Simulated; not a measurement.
# Cl6Cs2Ag2, a composed functional: a self-consistent calculation at fixed positions

Program: an electronic-structure code (development build), plane waves with its own PAW datasets. The cell is strained, with displaced atoms. It was generated, and needn't be a real material.

## Input

Lengths are in Å, energies in eV and positions fractional. Keys for the starting density, mixing and convergence are left out.

```yaml
crystal:
  lattice:
    - [0.060409, 7.254034, 0.032401]
    - [7.086255, 0.060409, 0.009049]
    - [3.566551, 3.632942, -5.382847]
  atoms:
    - { symbol: Cl, position: [0.214458, 0.221485, 0.010973] }
    - { symbol: Cl, position: [0.226773, 0.792483, 0.001299] }
    - { symbol: Cl, position: [0.775446, 0.76873, 0.01576] }
    - { symbol: Cl, position: [0.783682, 0.228475, 0.99353] }
    - { symbol: Cs, position: [0.768817, 0.273583, 0.471308] }
    - { symbol: Cs, position: [0.245715, 0.735647, 0.519694] }
    - { symbol: Ag, position: [0.485451, 0.479176, 0.021476] }
    - { symbol: Ag, position: [0.002761, 0.995406, 0.990771] }
    - { symbol: Cl, position: [0.317288, 0.297723, 0.403664] }
    - { symbol: Cl, position: [0.714359, 0.706158, 0.570705] }
kpoints:
  mp_grid: { grid: [3, 3, 4], shift: [0.0, 0.0, 0.5] }
magnetization:
  spin_polarized: false
scf:
  occupations: { method: fermi_dirac, width: 0.1318 }
  lower_state_search: "off"
hamiltonian:
  pseudopotentials: { kind: paw }
  xc: { exchange: r2scan, correlation: pbe }
basis:
  ecutwfc: 500
```

## Result

- Free energy: -33091.9947 eV per cell, -3309.1995 eV per atom (its zero depends on the PAW datasets)
- Energy extrapolated to zero smearing: -33091.9663 eV per cell
- Valence electrons: 98
- k-points at the start of the run: 18
- Spin: not polarised

Electrons near each atom are the smooth valence density's integral over a sphere (radii in Å: Cl 1.28, Cs 1.40, Ag 1.40). The spheres may overlap, only waves up to 11 Å⁻¹ are summed, and the values aren't ionic charges.

| Atom | Electrons |
|---|---|
| Cl 1 | 6.26 |
| Cl 2 | 6.36 |
| Cl 3 | 6.33 |
| Cl 4 | 6.29 |
| Cs 5 | 6.70 |
| Cs 6 | 6.69 |
| Ag 7 | 18.25 |
| Ag 8 | 18.48 |
| Cl 9 | 6.48 |
| Cl 10 | 6.26 |

Long-wave Fourier components of the smooth valence density, as its integral over the cell times exp(-iG·r), in electrons:

| h k l | d, Å | Re | Im |
|---|---|---|---|
| 1 0 0 | 6.047 | 1.55 | -1.45 |
| 1 0 1 | 5.998 | 2.85 | 1.24 |
| 0 1 0 | 5.932 | -0.76 | -1.70 |
| 0 1 1 | 5.919 | 1.21 | 1.04 |
| 0 0 1 | 5.403 | 33.3 | -3.18 |
| 1 1 1 | 5.112 | 32.2 | 2.05 |
| 1 -1 0 | 5.026 | 32.3 | -2.48 |
| 1 1 0 | 3.728 | 29.5 | 2.13 |
| 1 1 2 | 3.699 | 29.1 | 0.87 |
| 1 -1 -1 | 3.688 | 29.7 | 1.40 |
| 1 -1 1 | 3.672 | 28.8 | -3.31 |
| 2 0 1 | 3.627 | 28.6 | 0.03 |
| 0 2 1 | 3.543 | 28.2 | 4.71 |
| 1 0 -1 | 3.238 | 7.45 | -4.87 |

This state isn't known to be the ground state.
